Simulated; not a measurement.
# Re2Cl6, r2SCAN +U with spin-orbit coupling: a self-consistent calculation at fixed positions

Program: an electronic-structure code (development build), plane waves with its own PAW datasets. The cell is a known structure type with other elements put in, at an estimated volume. It was generated, and needn't be a real material.

## Input

Lengths are in Å, energies in eV and positions fractional. Keys for the starting density, mixing and convergence are left out.

```yaml
crystal:
  lattice:
    - [3.492996, 6.050046, 0.0]
    - [-3.492996, 6.050046, 0.0]
    - [0.0, 0.0, 3.964631]
  atoms:
    - { symbol: Re, position: [0.3333, 0.3334, 0.25], spin: 2, spin_axis: [0.0, 0.0, 1.0] }
    - { symbol: Re, position: [0.6666, 0.6667, 0.75], spin: -2, spin_axis: [0.0, 0.0, 1.0] }
    - { symbol: Cl, position: [0.3882, 0.9136, 0.25] }
    - { symbol: Cl, position: [0.0864, 0.3018, 0.75] }
    - { symbol: Cl, position: [0.6982, 0.3882, 0.25] }
    - { symbol: Cl, position: [0.6118, 0.0864, 0.75] }
    - { symbol: Cl, position: [0.9136, 0.6982, 0.25] }
    - { symbol: Cl, position: [0.3018, 0.6118, 0.75] }
kpoints:
  mp_grid: { grid: [3, 3, 5], shift: [0.0, 0.0, 0.0] }
magnetization:
  noncollinear: true
  spin_orbit: true
scf:
  occupations: { method: fermi_dirac }
hamiltonian:
  pseudopotentials: { kind: paw_fr }
  xc: r2scan
  hubbard:
    projectors: all-electron-ortho-atomic
    sites: [{ species: Re, l: d, u_eff: 3.88 }]
basis:
  ecutwfc: 500
```

## Result

- Free energy: -28206.5481 eV per cell, -3525.8185 eV per atom (its zero depends on the PAW datasets)
- Energy extrapolated to zero smearing: -28206.5268 eV per cell
- Valence electrons: 72
- k-points at the start of the run: 27
- Spin: spinor wavefunctions
- Total spin moment of the cell: about (0.0, 0.0, 0.0) μB

Electrons near each atom are the smooth valence density's integral over a sphere (radii in Å: Re 1.40, Cl 1.28). The spheres may overlap, only waves up to 11 Å⁻¹ are summed, and the values aren't ionic charges. The spin moments are the program's own, under a smooth weight round each atom that overlaps its neighbours', so an atom can show some of a neighbour's spin and they needn't add up to the total.

| Atom | Electrons | Spin moment (x, y, z), μB |
|---|---|---|
| Re 1 | 12.91 | 0.00, 0.00, 2.66 |
| Re 2 | 12.91 | 0.00, 0.00, -2.66 |
| Cl 3 | 6.25 | 0.00, 0.00, 0.03 |
| Cl 4 | 6.25 | 0.00, 0.00, -0.02 |
| Cl 5 | 6.25 | 0.00, 0.00, 0.02 |
| Cl 6 | 6.25 | 0.00, 0.00, -0.02 |
| Cl 7 | 6.25 | 0.00, 0.00, 0.02 |
| Cl 8 | 6.25 | 0.00, 0.00, -0.03 |

Eigenvalues of the Hubbard occupation matrices (spin and orbital together):

- Re 1 5d: 0.12 0.12 0.14 0.17 0.17 0.48 0.98 0.99 0.99 0.99
- Re 2 5d: 0.12 0.12 0.14 0.17 0.17 0.48 0.98 0.99 0.99 0.99

Long-wave Fourier components of the smooth valence density, as its integral over the cell times exp(-iG·r), in electrons:

| h k l | d, Å | Re | Im |
|---|---|---|---|
| 0 1 0 | 6.050 | -15.1 | 0.00 |
| 1 0 0 | 6.050 | -15.1 | 0.00 |
| 1 1 0 | 6.050 | -15.1 | 0.00 |
| 1 -1 0 | 3.493 | 9.03 | 0.01 |
| 1 2 0 | 3.493 | 9.02 | -0.01 |
| 2 1 0 | 3.493 | 9.02 | 0.01 |
| 0 1 1 | 3.316 | -8.86 | 0.01 |
| 0 1 -1 | 3.316 | 8.86 | -0.01 |
| 1 0 1 | 3.316 | -8.86 | -0.01 |
| 1 0 -1 | 3.316 | 8.86 | 0.01 |
| 1 1 1 | 3.316 | 8.86 | 0.00 |
| 1 1 -1 | 3.316 | -8.86 | 0.00 |
| 0 2 0 | 3.025 | -9.16 | 0.00 |
| 2 0 0 | 3.025 | -9.16 | -0.01 |

A later search on this cell and these settings reached a lower state, so the state above isn't the ground state.
